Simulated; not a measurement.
# O8Mn2W2, r2SCAN: a self-consistent calculation at fixed positions

Program: an electronic-structure code (development build), plane waves with its own PAW datasets. The cell matches entry 8103833 of the Crystallography Open Database, at 0.996 times its volume per atom.

## Input

Lengths are in Å, energies in eV and positions fractional. Keys for the starting density, mixing and convergence are left out.

```yaml
crystal:
  lattice:
    - [4.81381371, 0.0, 0.0]
    - [0.0, 5.75260725, 0.0]
    - [0.07623203, 0.0, 4.96303195]
  atoms:
    - { symbol: O, position: [0.2528, 0.3776, 0.108] }
    - { symbol: O, position: [0.7472, 0.3776, 0.392] }
    - { symbol: O, position: [0.7472, 0.6224, 0.892] }
    - { symbol: O, position: [0.2528, 0.6224, 0.608] }
    - { symbol: O, position: [0.21, 0.0987, 0.5568] }
    - { symbol: O, position: [0.79, 0.0987, 0.9432] }
    - { symbol: O, position: [0.79, 0.9013, 0.4432] }
    - { symbol: O, position: [0.21, 0.9013, 0.0568] }
    - { symbol: Mn, position: [0.5, 0.6804, 0.25] }
    - { symbol: Mn, position: [0.5, 0.3196, 0.75] }
    - { symbol: W, position: [0.0, 0.1815, 0.25] }
    - { symbol: W, position: [0.0, 0.8185, 0.75] }
kpoints:
  mp_grid: { grid: [4, 3, 4], shift: [0.0, 0.5, 0.0] }
magnetization:
  spin_polarized: false
scf:
  occupations: { method: fermi_dirac }
  lower_state_search: "off"
hamiltonian:
  pseudopotentials: { kind: paw }
  xc: r2scan
basis:
  ecutwfc: 500
```

## Result

- Free energy: -33150.8379 eV per cell, -2762.5698 eV per atom (its zero depends on the PAW datasets)
- Energy extrapolated to zero smearing: -33150.6245 eV per cell
- Valence electrons: 106
- k-points at the start of the run: 20
- Spin: not polarised

Electrons near each atom are the smooth valence density's integral over a sphere (radii in Å: O 0.95, Mn 1.40, W 1.40). The spheres may overlap, only waves up to 11 Å⁻¹ are summed, and the values aren't ionic charges.

| Atom | Electrons |
|---|---|
| O 1 | 5.79 |
| O 2 | 5.79 |
| O 3 | 5.79 |
| O 4 | 5.79 |
| O 5 | 5.81 |
| O 6 | 5.81 |
| O 7 | 5.81 |
| O 8 | 5.81 |
| Mn 9 | 14.19 |
| Mn 10 | 14.19 |
| W 11 | 13.61 |
| W 12 | 13.61 |

Long-wave Fourier components of the smooth valence density, as its integral over the cell times exp(-iG·r), in electrons:

| h k l | d, Å | Re | Im |
|---|---|---|---|
| 0 1 0 | 5.753 | 0.31 | 0.00 |
| 1 0 0 | 4.813 | 0.29 | 0.00 |
| 0 1 1 | 3.758 | 0.36 | 0.00 |
| 0 1 -1 | 3.758 | -0.36 | 0.00 |
| 1 1 0 | 3.692 | 21.1 | 0.00 |
| 1 -1 0 | 3.692 | 21.1 | 0.00 |
| 1 1 1 | 2.979 | -30.5 | 0.00 |
| 1 -1 1 | 2.979 | 30.5 | 0.00 |
| 1 1 -1 | 2.945 | 29.8 | 0.00 |
| 1 -1 -1 | 2.945 | -29.8 | 0.00 |
| 0 2 0 | 2.876 | -15.6 | 0.00 |
| 0 2 1 | 2.489 | -7.74 | 0.00 |
| 0 2 -1 | 2.489 | 7.74 | 0.00 |
| 0 0 2 | 2.482 | -14.5 | 0.00 |

This state isn't known to be the ground state.
